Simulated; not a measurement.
# Ge8Li4Ca4, r2SCAN: a self-consistent calculation at fixed positions

Program: an electronic-structure code (development build), plane waves with its own PAW datasets. The cell is a known structure type with other elements put in, at an estimated volume, with no exact symmetry. It was generated, and needn't be a real material.

## Input

Lengths are in Å, energies in eV and positions fractional. Keys for the starting density, mixing and convergence are left out.

```yaml
crystal:
  lattice:
    - [7.85333777, 0.14935349, 0.14643554]
    - [0.07273293, 3.9345749, 0.04394958]
    - [0.19542864, 0.12044237, 10.76230825]
  atoms:
    - { symbol: Ge, position: [0.645985, 0.308811, 0.676964] }
    - { symbol: Ge, position: [0.864422, 0.756188, 0.149147] }
    - { symbol: Ge, position: [0.129273, 0.217771, 0.845279] }
    - { symbol: Ge, position: [0.346046, 0.77347, 0.324275] }
    - { symbol: Li, position: [0.988435, 0.207197, 0.614991] }
    - { symbol: Li, position: [0.495607, 0.735034, 0.104229] }
    - { symbol: Li, position: [0.523432, 0.234671, 0.866125] }
    - { symbol: Li, position: [0.995814, 0.735315, 0.368039] }
    - { symbol: Ge, position: [0.239722, 0.273925, 0.432725] }
    - { symbol: Ge, position: [0.261422, 0.653561, 0.931223] }
    - { symbol: Ge, position: [0.74261, 0.231207, 0.052094] }
    - { symbol: Ge, position: [0.760632, 0.752227, 0.569129] }
    - { symbol: Ca, position: [0.097176, 0.266756, 0.136379] }
    - { symbol: Ca, position: [0.378859, 0.769724, 0.617044] }
    - { symbol: Ca, position: [0.642791, 0.206565, 0.343537] }
    - { symbol: Ca, position: [0.866768, 0.748059, 0.853851] }
kpoints:
  mp_grid: { grid: [3, 5, 2], shift: [0.0, 0.5, 0.5] }
magnetization:
  spin_polarized: false
scf:
  occupations: { method: fermi_dirac }
hamiltonian:
  pseudopotentials: { kind: paw }
  xc: r2scan
basis:
  ecutwfc: 500
```

## Result

- Free energy: -42537.5878 eV per cell, -2658.5992 eV per atom (its zero depends on the PAW datasets)
- Energy extrapolated to zero smearing: -42537.5184 eV per cell
- Valence electrons: 164
- k-points at the start of the run: 15
- Spin: not polarised

Electrons near each atom are the smooth valence density's integral over a sphere (radii in Å: Ge 1.40, Li 1.40, Ca 1.40). The spheres may overlap, only waves up to 11 Å⁻¹ are summed, and the values aren't ionic charges.

| Atom | Electrons |
|---|---|
| Ge 1 | 13.21 |
| Ge 2 | 13.24 |
| Ge 3 | 13.14 |
| Ge 4 | 13.11 |
| Li 5 | 2.68 |
| Li 6 | 2.66 |
| Li 7 | 2.90 |
| Li 8 | 2.72 |
| Ge 9 | 13.09 |
| Ge 10 | 13.08 |
| Ge 11 | 13.14 |
| Ge 12 | 13.11 |
| Ca 13 | 8.56 |
| Ca 14 | 8.47 |
| Ca 15 | 8.41 |
| Ca 16 | 8.51 |

Long-wave Fourier components of the smooth valence density, as its integral over the cell times exp(-iG·r), in electrons:

| h k l | d, Å | Re | Im |
|---|---|---|---|
| 0 0 1 | 10.755 | 3.84 | 0.81 |
| 1 0 0 | 7.845 | 3.73 | 2.89 |
| 1 0 1 | 6.450 | 17.9 | 1.42 |
| 1 0 -1 | 6.232 | 25.5 | 3.72 |
| 0 0 2 | 5.378 | 5.86 | 0.76 |
| 1 0 2 | 4.512 | 46.8 | -1.64 |
| 1 0 -2 | 4.363 | -42.6 | -1.48 |
| 0 1 0 | 3.932 | -4.08 | -0.62 |
| 2 0 0 | 3.923 | -43.7 | 0.68 |
| 2 0 1 | 3.729 | 17.7 | -1.53 |
| 0 1 1 | 3.718 | 3.33 | -8.82 |
| 0 1 -1 | 3.668 | -9.34 | 2.07 |
| 2 0 -1 | 3.643 | -11.5 | -0.90 |
| 0 0 3 | 3.585 | 2.21 | 2.80 |

This state isn't known to be the ground state.
